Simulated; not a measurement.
# NiLiIn2, a composed functional: a self-consistent calculation at fixed positions

Program: an electronic-structure code (development build), plane waves with its own PAW datasets. The cell is a known structure type with other elements put in, then strained and with its atoms displaced. It was generated, and needn't be a real material.

## Input

Lengths are in Å, energies in eV and positions fractional. Keys for the starting density, mixing and convergence are left out.

```yaml
crystal:
  lattice:
    - [0.009645, 3.254479, 3.265909]
    - [3.25908, 0.023957, 3.251596]
    - [3.258411, 3.239497, 0.024627]
  atoms:
    - { symbol: Ni, position: [0.007513, 0.002535, 0.998149] }
    - { symbol: Li, position: [0.491762, 0.487845, 0.533874] }
    - { symbol: In, position: [0.239608, 0.276378, 0.23571] }
    - { symbol: In, position: [0.741432, 0.749023, 0.741531] }
kpoints:
  mp_grid: { grid: [5, 5, 5], shift: [0.0, 0.0, 0.5] }
magnetization:
  spin_polarized: false
scf:
  occupations: { method: cold, width: 0.0627 }
  lower_state_search: "off"
hamiltonian:
  pseudopotentials: { kind: paw }
  xc: { exchange: { rpbe: 0.72, rpw86: 0.28 }, correlation: pbe }
basis:
  ecutwfc: 420
```

## Result

- Free energy: -17292.1045 eV per cell, -4323.0261 eV per atom (its zero depends on the PAW datasets)
- Energy extrapolated to zero smearing: -17292.1046 eV per cell
- Valence electrons: 47
- k-points at the start of the run: 63
- Spin: not polarised

Electrons near each atom are the smooth valence density's integral over a sphere (radii in Å: Ni 1.38, Li 1.40, In 1.40). The spheres may overlap, only waves up to 11 Å⁻¹ are summed, and the values aren't ionic charges.

| Atom | Electrons |
|---|---|
| Ni 1 | 17.42 |
| Li 2 | 2.89 |
| In 3 | 11.52 |
| In 4 | 11.52 |

Long-wave Fourier components of the smooth valence density, as its integral over the cell times exp(-iG·r), in electrons:

| h k l | d, Å | Re | Im |
|---|---|---|---|
| 1 1 1 | 3.769 | 14.0 | -0.54 |
| 1 0 0 | 3.755 | 13.0 | -0.82 |
| 0 1 0 | 3.732 | 11.3 | -0.28 |
| 0 0 1 | 3.732 | 13.2 | 0.65 |
| 0 1 1 | 3.254 | -0.05 | -0.20 |
| 1 1 0 | 3.246 | -0.04 | -0.31 |
| 1 0 1 | 3.235 | 0.07 | -2.94 |
| 2 1 1 | 2.305 | 24.5 | 0.06 |
| 1 2 1 | 2.302 | 24.5 | -1.12 |
| 1 1 2 | 2.297 | 24.4 | 0.47 |
| 1 0 -1 | 2.295 | 24.5 | -0.41 |
| 1 -1 0 | 2.291 | 24.3 | 1.16 |
| 0 1 -1 | 2.278 | 24.1 | -1.55 |
| 1 2 2 | 1.966 | 7.67 | -0.30 |

This state isn't known to be the ground state.
